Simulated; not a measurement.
# B2Br, PBE: a self-consistent calculation at fixed positions

Program: an electronic-structure code (development build), plane waves with its own PAW datasets. The cell is a known structure type with other elements put in, at an estimated volume. It was generated, and needn't be a real material.

## Input

Lengths are in Å, energies in eV and positions fractional. Keys for the starting density, mixing and convergence are left out.

```yaml
crystal:
  lattice:
    - [3.530121, 0.0, 0.0]
    - [-1.76506, 3.057174, 0.0]
    - [0.0, 0.0, 3.804492]
  atoms:
    - { symbol: B, position: [0.3333, 0.6667, 0.5] }
    - { symbol: B, position: [0.6666, 0.3333, 0.5] }
    - { symbol: Br, position: [0.0, 0.0, 0.0] }
kpoints:
  mp_grid: { grid: [6, 6, 5], shift: [0.0, 0.0, 0.5] }
magnetization:
  spin_polarized: false
scf:
  occupations: { method: gaussian, width: 0.02 }
  lower_state_search: "off"
hamiltonian:
  pseudopotentials: { kind: paw }
  xc: pbe
basis:
  ecutwfc: 420
```

## Result

- Free energy: -3090.6455 eV per cell, -1030.2152 eV per atom (its zero depends on the PAW datasets)
- Energy extrapolated to zero smearing: -3090.6447 eV per cell
- Valence electrons: 13
- k-points at the start of the run: 39
- Spin: not polarised

Electrons near each atom are the smooth valence density's integral over a sphere (radii in Å: B 1.15, Br 1.40). The spheres may overlap, only waves up to 11 Å⁻¹ are summed, and the values aren't ionic charges.

| Atom | Electrons |
|---|---|
| B 1 | 2.40 |
| B 2 | 2.40 |
| Br 3 | 6.01 |

Long-wave Fourier components of the smooth valence density, as its integral over the cell times exp(-iG·r), in electrons:

| h k l | d, Å | Re | Im |
|---|---|---|---|
| 0 0 1 | 3.804 | 0.40 | 0.00 |
| 1 -1 0 | 3.057 | 1.62 | 0.00 |
| 1 0 0 | 3.057 | 1.62 | 0.00 |
| 0 1 0 | 3.057 | 1.62 | 0.00 |
| 1 0 1 | 2.383 | 2.39 | 0.00 |
| 1 0 -1 | 2.383 | 2.39 | 0.00 |
| 1 -1 1 | 2.383 | 2.39 | 0.00 |
| 1 -1 -1 | 2.383 | 2.39 | 0.00 |
| 0 1 1 | 2.383 | 2.39 | 0.00 |
| 0 1 -1 | 2.383 | 2.39 | 0.00 |
| 0 0 2 | 1.902 | 1.61 | 0.00 |
| 2 -1 0 | 1.765 | 0.46 | 0.00 |
| 1 -2 0 | 1.765 | 0.46 | 0.00 |
| 1 1 0 | 1.765 | 0.46 | 0.00 |

This state isn't known to be the ground state.
